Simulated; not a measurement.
# Au5Sn, RPBE: a self-consistent calculation at fixed positions

Program: an electronic-structure code (development build), plane waves with its own PAW datasets. The cell matches entry 1510571 of the Crystallography Open Database, at 1.050 times its volume per atom.

## Input

Lengths are in Å, energies in eV and positions fractional. Keys for the starting density, mixing and convergence are left out.

```yaml
crystal:
  lattice:
    - [2.587676, 4.481985, 0.0]
    - [-2.587676, 4.481985, 0.0]
    - [-2.587676, 1.493992, 4.855877]
  atoms:
    - { symbol: Au, position: [0.6693, 0.6614, 0.0079] }
    - { symbol: Au, position: [0.3307, 0.3386, 0.9921] }
    - { symbol: Sn, position: [0.0, 0.0, 0.0] }
    - { symbol: Au, position: [0.5, 0.6736, 0.5001] }
    - { symbol: Au, position: [0.8264, 0.9999, 0.5001] }
    - { symbol: Au, position: [0.1737, 0.3263, 0.5001] }
kpoints:
  mp_grid: { grid: [4, 5, 4], shift: [0.0, 0.0, 0.0] }
magnetization:
  spin_polarized: false
scf:
  occupations: { method: tetrahedron }
  lower_state_search: "off"
hamiltonian:
  pseudopotentials: { kind: paw }
  xc: rpbe
basis:
  ecutwfc: 420
```

## Result

- Free energy: -71850.3612 eV per cell, -11975.0602 eV per atom (its zero depends on the PAW datasets)
- Valence electrons: 109
- k-points at the start of the run: 42
- Spin: not polarised

Electrons near each atom are the smooth valence density's integral over a sphere (radii in Å: Au 1.40, Sn 1.40). The spheres may overlap, only waves up to 11 Å⁻¹ are summed, and the values aren't ionic charges.

| Atom | Electrons |
|---|---|
| Au 1 | 17.81 |
| Au 2 | 17.81 |
| Sn 3 | 12.17 |
| Au 4 | 17.78 |
| Au 5 | 17.78 |
| Au 6 | 17.78 |

Long-wave Fourier components of the smooth valence density, as its integral over the cell times exp(-iG·r), in electrons:

| h k l | d, Å | Re | Im |
|---|---|---|---|
| 0 0 1 | 4.856 | -4.69 | 0.03 |
| 0 1 1 | 4.284 | -5.19 | 0.00 |
| 1 0 0 | 4.284 | -5.19 | 0.00 |
| 1 1 0 | 4.284 | -5.19 | 0.01 |
| 0 1 0 | 3.817 | -3.99 | 0.00 |
| 1 0 -1 | 3.817 | -3.99 | 0.01 |
| 1 1 1 | 3.817 | -3.99 | -0.01 |
| 0 1 2 | 2.826 | -1.26 | 0.00 |
| 1 0 1 | 2.826 | -1.26 | 0.00 |
| 1 1 -1 | 2.826 | -1.26 | 0.00 |
| 1 2 1 | 2.588 | 12.1 | -26.2 |
| 1 -1 -1 | 2.588 | 12.1 | -26.2 |
| 2 1 0 | 2.588 | 12.1 | 26.2 |
| 1 1 2 | 2.443 | -4.84 | 0.00 |

This state isn't known to be the ground state.
